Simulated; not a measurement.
# Cs2Cl4Ag2, a composed functional: a self-consistent calculation at fixed positions

Program: an electronic-structure code (development build), plane waves with its own PAW datasets. The cell matches entry 1509264 of the Crystallography Open Database, at 0.981 times its volume per atom.

## Input

Lengths are in Å, energies in eV and positions fractional. Keys for the starting density, mixing and convergence are left out.

```yaml
crystal:
  lattice:
    - [2.17306813, 9.53922056, 0.0]
    - [2.17306813, -9.53922056, 0.0]
    - [0.0, 0.0, -5.64930141]
  atoms:
    - { symbol: Cs, position: [0.583, 0.417, 0.75] }
    - { symbol: Cs, position: [0.417, 0.583, 0.25] }
    - { symbol: Cl, position: [0.2199, 0.7801, 0.75] }
    - { symbol: Cl, position: [0.7801, 0.2199, 0.25] }
    - { symbol: Ag, position: [0.8001, 0.1999, 0.75] }
    - { symbol: Ag, position: [0.1999, 0.8001, 0.25] }
    - { symbol: Cl, position: [0.9295, 0.0705, 0.75] }
    - { symbol: Cl, position: [0.0705, 0.9295, 0.25] }
kpoints:
  mp_grid: { grid: [4, 4, 3], shift: [0.0, 0.0, 0.0] }
magnetization:
  spin_polarized: false
scf:
  occupations: { method: fermi_dirac }
  lower_state_search: "off"
hamiltonian:
  pseudopotentials: { kind: paw }
  xc:
    exchange: { pbe: { weight: 1.0, kappa: 0.841, mu: 0.2408 } }
    correlation: pbe
basis:
  ecutwfc: 420
```

## Result

- Free energy: -30946.5814 eV per cell, -3868.3227 eV per atom (its zero depends on the PAW datasets)
- Energy extrapolated to zero smearing: -30946.5814 eV per cell
- Valence electrons: 84
- k-points at the start of the run: 14
- Spin: not polarised

Electrons near each atom are the smooth valence density's integral over a sphere (radii in Å: Cs 1.40, Cl 1.28, Ag 1.40). The spheres may overlap, only waves up to 11 Å⁻¹ are summed, and the values aren't ionic charges.

| Atom | Electrons |
|---|---|
| Cs 1 | 6.70 |
| Cs 2 | 6.70 |
| Cl 3 | 6.22 |
| Cl 4 | 6.22 |
| Ag 5 | 17.94 |
| Ag 6 | 17.94 |
| Cl 7 | 6.24 |
| Cl 8 | 6.24 |

Long-wave Fourier components of the smooth valence density, as its integral over the cell times exp(-iG·r), in electrons:

| h k l | d, Å | Re | Im |
|---|---|---|---|
| 1 -1 0 | 9.539 | -25.3 | 0.00 |
| 1 -1 1 | 4.861 | -13.6 | 0.00 |
| 1 -1 -1 | 4.861 | 13.6 | 0.00 |
| 2 -2 0 | 4.770 | 9.95 | 0.00 |
| 0 1 0 | 4.238 | 11.9 | 0.00 |
| 1 0 0 | 4.238 | 11.9 | 0.00 |
| 2 -2 1 | 3.644 | 19.5 | 0.00 |
| 2 -2 -1 | 3.644 | -19.5 | 0.00 |
| 1 -2 0 | 3.588 | -25.6 | 0.00 |
| 2 -1 0 | 3.588 | -25.6 | 0.00 |
| 0 1 1 | 3.390 | 25.2 | 0.00 |
| 0 1 -1 | 3.390 | -25.2 | 0.00 |
| 1 0 1 | 3.390 | -25.2 | 0.00 |
| 1 0 -1 | 3.390 | 25.2 | 0.00 |

This state isn't known to be the ground state.
